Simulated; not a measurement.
# F2S2CeMo, PBE: a self-consistent calculation at fixed positions

Program: an electronic-structure code (development build), plane waves with its own PAW datasets. The cell is a crystal's, with a point defect. It was generated, and needn't be a real material.

## Input

Lengths are in Å, energies in eV and positions fractional. Keys for the starting density, mixing and convergence are left out.

```yaml
crystal:
  lattice:
    - [3.855102, -0.001653, -0.037039]
    - [-0.001653, 3.824126, -0.000253]
    - [-0.064465, -0.00044, 6.759938]
  atoms:
    - { symbol: F, position: [0.727627, 0.204174, 0.993243] }
    - { symbol: F, position: [0.231092, 0.745188, 0.013715] }
    - { symbol: S, position: [0.257558, 0.275129, 0.651754] }
    - { symbol: S, position: [0.76299, 0.774693, 0.332097] }
    - { symbol: Ce, position: [0.258657, 0.253478, 0.232415], spin: 1, spin_axis: [0.2795, -0.67996, 0.67789] }
    - { symbol: Mo, position: [0.739793, 0.754799, 0.775751], spin: 2, spin_axis: [0.18135, 0.17643, -0.96746] }
kpoints:
  mp_grid: { grid: [5, 5, 3], shift: [0.0, 0.0, 0.0] }
magnetization:
  noncollinear: true
  spin_orbit: false
scf:
  occupations: { method: fermi_dirac }
hamiltonian:
  pseudopotentials: { kind: paw }
  xc: pbe
basis:
  ecutwfc: 420
```

## Result

- Free energy: -14956.7000 eV per cell, -2492.7833 eV per atom (its zero depends on the PAW datasets)
- Energy extrapolated to zero smearing: -14956.5875 eV per cell
- Valence electrons: 52
- k-points at the start of the run: 38
- Spin: spinor wavefunctions
- Total spin moment of the cell: about (0.8, 0.5, -3.8) μB

Electrons near each atom are the smooth valence density's integral over a sphere (radii in Å: F 0.96, S 1.32, Ce 1.40, Mo 1.40). The spheres may overlap, only waves up to 11 Å⁻¹ are summed, and the values aren't ionic charges. The spin moments are the program's own, under a smooth weight round each atom that overlaps its neighbours', so an atom can show some of a neighbour's spin and they needn't add up to the total.

| Atom | Electrons | Spin moment (x, y, z), μB |
|---|---|---|
| F 1 | 6.71 | 0.03, 0.02, -0.14 |
| F 2 | 6.72 | 0.02, 0.02, -0.11 |
| S 3 | 5.26 | -0.01, -0.01, 0.06 |
| S 4 | 5.44 | -0.01, -0.01, 0.04 |
| Ce 5 | 9.35 | 0.14, 0.09, -0.66 |
| Mo 6 | 12.08 | 0.48, 0.32, -2.24 |

Long-wave Fourier components of the smooth valence density, as its integral over the cell times exp(-iG·r), in electrons:

| h k l | d, Å | Re | Im |
|---|---|---|---|
| 0 0 1 | 6.759 | 10.8 | 1.84 |
| 1 0 0 | 3.855 | -0.97 | 2.97 |
| 0 1 0 | 3.824 | 1.67 | 3.28 |
| 0 0 2 | 3.380 | -4.78 | 0.75 |
| 1 0 -1 | 3.376 | 8.91 | 1.71 |
| 0 1 -1 | 3.329 | 9.23 | 1.62 |
| 0 1 1 | 3.328 | -6.20 | 0.83 |
| 1 0 1 | 3.321 | -9.37 | 0.30 |
| 1 -1 0 | 2.716 | 4.74 | 1.24 |
| 1 1 0 | 2.714 | -5.10 | 3.92 |
| 1 0 -2 | 2.566 | 7.84 | -3.15 |
| 0 1 -2 | 2.533 | 5.78 | -3.79 |
| 0 1 2 | 2.532 | -3.64 | -2.34 |
| 1 -1 -1 | 2.532 | -9.56 | -2.87 |

This state isn't known to be the ground state. An open f shell has many self-consistent states, and a run often ends in a higher one.
